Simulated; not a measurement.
# PrAu3, a composed functional: a self-consistent calculation at fixed positions

Program: an electronic-structure code (development build), plane waves with its own PAW datasets. The cell is a known structure type with other elements put in, at an estimated volume. It was generated, and needn't be a real material.

## Input

Lengths are in Å, energies in eV and positions fractional. Keys for the starting density, mixing and convergence are left out.

```yaml
crystal:
  lattice:
    - [4.37693, 0.0, 0.0]
    - [0.0, 4.37693, 0.0]
    - [0.0, 0.0, 4.37693]
  atoms:
    - { symbol: Pr, position: [0.0, 0.0, 0.0] }
    - { symbol: Au, position: [0.0, 0.5, 0.5] }
    - { symbol: Au, position: [0.5, 0.0, 0.5] }
    - { symbol: Au, position: [0.5, 0.5, 0.0] }
kpoints:
  mp_grid: { grid: [4, 4, 4], shift: [0.5, 0.5, 0.5] }
magnetization:
  spin_polarized: false
scf:
  occupations: { method: fermi_dirac }
  lower_state_search: "off"
hamiltonian:
  pseudopotentials: { kind: paw }
  xc:
    exchange: { pbe: { weight: 1.0, kappa: 0.972, mu: 0.1812 } }
    correlation: { pbe: { weight: 1.0, beta: 0.0851 } }
basis:
  ecutwfc: 420
```

## Result

- Free energy: -46129.1401 eV per cell, -11532.2850 eV per atom (its zero depends on the PAW datasets)
- Energy extrapolated to zero smearing: -46128.9054 eV per cell
- Valence electrons: 70
- k-points at the start of the run: 4
- Spin: not polarised

Electrons near each atom are the smooth valence density's integral over a sphere (radii in Å: Pr 1.40, Au 1.40). The spheres may overlap, only waves up to 11 Å⁻¹ are summed, and the values aren't ionic charges.

| Atom | Electrons |
|---|---|
| Pr 1 | 10.44 |
| Au 2 | 17.81 |
| Au 3 | 17.81 |
| Au 4 | 17.81 |

Long-wave Fourier components of the smooth valence density, as its integral over the cell times exp(-iG·r), in electrons:

| h k l | d, Å | Re | Im |
|---|---|---|---|
| 0 0 1 | 4.377 | -6.65 | 0.00 |
| 0 1 0 | 4.377 | -6.65 | 0.00 |
| 1 0 0 | 4.377 | -6.65 | 0.00 |
| 0 1 1 | 3.095 | -6.18 | 0.00 |
| 0 1 -1 | 3.095 | -6.18 | 0.00 |
| 1 0 1 | 3.095 | -6.18 | 0.00 |
| 1 0 -1 | 3.095 | -6.18 | 0.00 |
| 1 1 0 | 3.095 | -6.18 | 0.00 |
| 1 -1 0 | 3.095 | -6.18 | 0.00 |
| 1 1 1 | 2.527 | 33.6 | 0.00 |
| 1 1 -1 | 2.527 | 33.6 | 0.00 |
| 1 -1 1 | 2.527 | 33.6 | 0.00 |
| 1 -1 -1 | 2.527 | 33.6 | 0.00 |
| 0 0 2 | 2.188 | 27.4 | 0.00 |

This state isn't known to be the ground state.
